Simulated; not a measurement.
# Au2U, r2SCAN: a self-consistent calculation at fixed positions

Program: an electronic-structure code (development build), plane waves with its own PAW datasets. The cell matches entry 1510474 of the Crystallography Open Database, at 1.037 times its volume per atom.

## Input

Lengths are in Å, energies in eV and positions fractional. Keys for the starting density, mixing and convergence are left out.

```yaml
crystal:
  lattice:
    - [4.81330111, 0.0, 0.0]
    - [-2.40665055, 4.16844425, 0.0]
    - [0.0, 0.0, 3.14645777]
  atoms:
    - { symbol: Au, position: [0.3333, 0.6667, 0.45] }
    - { symbol: Au, position: [0.6667, 0.3333, 0.55] }
    - { symbol: U, position: [0.0, 0.0, 0.0] }
kpoints:
  mp_grid: { grid: [4, 4, 6], shift: [0.0, 0.0, 0.5] }
magnetization:
  spin_polarized: false
scf:
  occupations: { method: fermi_dirac }
hamiltonian:
  pseudopotentials: { kind: paw }
  xc: r2scan
basis:
  ecutwfc: 500
```

## Result

- Free energy: -40426.6363 eV per cell, -13475.5454 eV per atom (its zero depends on the PAW datasets)
- Energy extrapolated to zero smearing: -40426.5328 eV per cell
- Valence electrons: 52
- k-points at the start of the run: 30
- Spin: not polarised

Electrons near each atom are the smooth valence density's integral over a sphere (radii in Å: Au 1.40, U 1.40). The spheres may overlap, only waves up to 11 Å⁻¹ are summed, and the values aren't ionic charges.

| Atom | Electrons |
|---|---|
| Au 1 | 17.97 |
| Au 2 | 17.97 |
| U 3 | 10.86 |

Long-wave Fourier components of the smooth valence density, as the integral over the cell of the density times exp(-iG·r), in electrons:

| h k l | d, Å | Re | Im |
|---|---|---|---|
| 0 1 0 | 4.168 | -6.31 | 0.00 |
| 1 0 0 | 4.168 | -6.31 | 0.00 |
| 1 -1 0 | 4.168 | -6.33 | 0.00 |
| 0 0 1 | 3.147 | -17.6 | 0.00 |
| 0 1 1 | 2.511 | 18.2 | 0.00 |
| 0 1 -1 | 2.511 | 7.72 | 0.00 |
| 1 0 1 | 2.511 | 7.72 | 0.00 |
| 1 0 -1 | 2.511 | 18.2 | 0.00 |
| 1 -1 1 | 2.511 | 18.2 | 0.00 |
| 1 -1 -1 | 2.511 | 7.73 | 0.00 |
| 1 1 0 | 2.407 | 22.0 | 0.00 |
| 1 -2 0 | 2.407 | 22.0 | 0.00 |
| 2 -1 0 | 2.407 | 22.0 | 0.00 |
| 0 2 0 | 2.084 | -5.16 | 0.00 |

This state isn't known to be the ground state.
